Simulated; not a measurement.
# Cr4U2Si4, PBE: a self-consistent calculation at fixed positions

Program: an electronic-structure code (development build), plane waves with its own PAW datasets. The cell matches entry 1532856 of the Crystallography Open Database, at 1.027 times its volume per atom.

## Input

Lengths are in Å, energies in eV and positions fractional. Keys for the starting density, mixing and convergence are left out.

```yaml
crystal:
  lattice:
    - [3.94134934, 0.0, 0.0]
    - [-0.05086621, 3.9379892, 0.0]
    - [0.27565228, -0.27212061, 10.59399587]
  atoms:
    - { symbol: Cr, position: [0.968, 0.24993, 0.47201] }
    - { symbol: Cr, position: [0.032, 0.75007, 0.52799] }
    - { symbol: U, position: [0.5, 0.5, 0.5] }
    - { symbol: Cr, position: [0.52134, 0.24977, 0.0308] }
    - { symbol: Cr, position: [0.47866, 0.75023, 0.9692] }
    - { symbol: Si, position: [0.21823, 0.38567, 0.9824] }
    - { symbol: Si, position: [0.78177, 0.61433, 0.0176] }
    - { symbol: Si, position: [0.51053, 0.88644, 0.48675] }
    - { symbol: Si, position: [0.48947, 0.11356, 0.51325] }
    - { symbol: U, position: [0.0, 0.0, 0.0] }
kpoints:
  mp_grid: { grid: [5, 5, 2], shift: [0.5, 0.5, 0.0] }
magnetization:
  spin_polarized: true
scf:
  occupations: { method: gaussian, width: 0.1653 }
hamiltonian:
  pseudopotentials: { kind: paw }
  xc: pbe
basis:
  ecutwfc: 420
```

## Result

- Free energy: -44047.2118 eV per cell, -4404.7212 eV per atom (its zero depends on the PAW datasets)
- Energy extrapolated to zero smearing: -44047.1413 eV per cell
- Valence electrons: 100
- k-points at the start of the run: 26
- Spin: collinear, with every site's spin moment under 0.01 μB

Electrons near each atom are the smooth valence density's integral over a sphere (radii in Å: Cr 1.40, U 1.40, Si 1.40). The spheres may overlap, only waves up to 11 Å⁻¹ are summed, and the values aren't ionic charges.

| Atom | Electrons |
|---|---|
| Cr 1 | 16.05 |
| Cr 2 | 16.05 |
| U 3 | 14.89 |
| Cr 4 | 17.12 |
| Cr 5 | 17.12 |
| Si 6 | 12.81 |
| Si 7 | 12.81 |
| Si 8 | 10.25 |
| Si 9 | 10.25 |
| U 10 | 13.91 |

Long-wave Fourier components of the smooth valence density, as the integral over the cell of the density times exp(-iG·r), in electrons:

| h k l | d, Å | Re | Im |
|---|---|---|---|
| 0 0 1 | 10.594 | -0.13 | 0.00 |
| 0 0 2 | 5.297 | 77.6 | 0.00 |
| 1 0 0 | 3.940 | -4.22 | 0.00 |
| 0 1 0 | 3.937 | -0.07 | 0.00 |
| 1 0 1 | 3.724 | -19.8 | 0.00 |
| 0 1 -1 | 3.721 | 16.8 | 0.00 |
| 1 0 -1 | 3.662 | -23.3 | 0.00 |
| 0 1 1 | 3.660 | 2.21 | 0.00 |
| 0 0 3 | 3.531 | -0.70 | 0.00 |
| 1 0 2 | 3.201 | -2.76 | 0.00 |
| 0 1 -2 | 3.199 | 0.64 | 0.00 |
| 1 0 -2 | 3.123 | -3.09 | 0.00 |
| 0 1 2 | 3.122 | -0.63 | 0.00 |
| 1 -1 0 | 2.802 | 3.25 | 0.00 |

This state isn't known to be the ground state. An open f shell has many self-consistent states, and a run often ends in a higher one.
